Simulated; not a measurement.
# Rh3In3Tm3, r2SCAN: a self-consistent calculation at fixed positions

Program: an electronic-structure code (development build), plane waves with its own PAW datasets. The cell is strained, with displaced atoms. It was generated, and needn't be a real material.

## Input

Lengths are in Å, energies in eV and positions fractional. Keys for the starting density, mixing and convergence are left out.

```yaml
crystal:
  lattice:
    - [3.821009, 6.621839, 0.004851]
    - [-3.832924, 6.628718, 0.00089]
    - [0.002017, 0.001688, 3.89493]
  atoms:
    - { symbol: Rh, position: [0.974582, 0.003436, 0.523567], spin: 1.0 }
    - { symbol: In, position: [0.752562, 0.252977, 0.007199] }
    - { symbol: In, position: [0.244658, 0.01176, 0.017408] }
    - { symbol: In, position: [0.9884, 0.74194, 0.996871] }
    - { symbol: Tm, position: [0.391824, 0.602318, 0.519727], spin: -2.0 }
    - { symbol: Tm, position: [0.576798, 0.012328, 0.482261], spin: 2.0 }
    - { symbol: Tm, position: [0.003744, 0.428643, 0.512874], spin: -2.0 }
    - { symbol: Rh, position: [0.357318, 0.334123, 0.992563], spin: 1.0 }
    - { symbol: Rh, position: [0.694488, 0.629309, 0.015633], spin: -1.0 }
kpoints:
  mp_grid: { grid: [3, 3, 5], shift: [0.0, 0.0, 0.5] }
magnetization:
  spin_polarized: true
scf:
  occupations: { method: fermi_dirac, width: 0.1179 }
hamiltonian:
  pseudopotentials: { kind: paw }
  xc: r2scan
basis:
  ecutwfc: 500
```

## Result

- Free energy: -74856.4199 eV per cell, -8317.3800 eV per atom (its zero depends on the PAW datasets)
- Energy extrapolated to zero smearing: -74856.1966 eV per cell
- Valence electrons: 159
- k-points at the start of the run: 23
- Spin: collinear
- Total spin moment of the cell: about -1.7 μB

Electrons near each atom are the smooth valence density's integral over a sphere (radii in Å: Rh 1.40, In 1.40, Tm 1.40). The spheres may overlap, only waves up to 11 Å⁻¹ are summed, and the values aren't ionic charges. The spin moments are the program's own, from other spheres that don't overlap.

| Atom | Electrons | Spin moment, μB |
|---|---|---|
| Rh 1 | 16.35 | 0.01 |
| In 2 | 11.63 | 0.00 |
| In 3 | 11.51 | 0.00 |
| In 4 | 11.63 | 0.00 |
| Tm 5 | 20.72 | -1.64 |
| Tm 6 | 20.71 | 1.65 |
| Tm 7 | 20.76 | -1.67 |
| Rh 8 | 16.28 | -0.01 |
| Rh 9 | 16.29 | -0.02 |

Long-wave Fourier components of the smooth valence density, as its integral over the cell times exp(-iG·r), in electrons:

| h k l | d, Å | Re | Im |
|---|---|---|---|
| 0 1 0 | 6.633 | -7.07 | -1.47 |
| 1 1 0 | 6.625 | -3.45 | 5.50 |
| 1 0 0 | 6.622 | -1.53 | 1.84 |
| 0 0 1 | 3.895 | -12.6 | 1.67 |
| 1 2 0 | 3.829 | 9.67 | 17.6 |
| 1 -1 0 | 3.827 | 1.32 | 9.29 |
| 2 1 0 | 3.823 | 5.95 | -17.3 |
| 0 1 -1 | 3.359 | -6.30 | -0.10 |
| 1 0 1 | 3.359 | -0.37 | 7.00 |
| 1 1 1 | 3.359 | -2.90 | 0.12 |
| 0 1 1 | 3.358 | -6.39 | -6.80 |
| 1 1 -1 | 3.356 | -0.06 | -8.06 |
| 1 0 -1 | 3.355 | -6.13 | 0.42 |
| 0 2 0 | 3.316 | 28.4 | -9.25 |

This state isn't known to be the ground state. An open f shell has many self-consistent states, and a run often ends in a higher one.
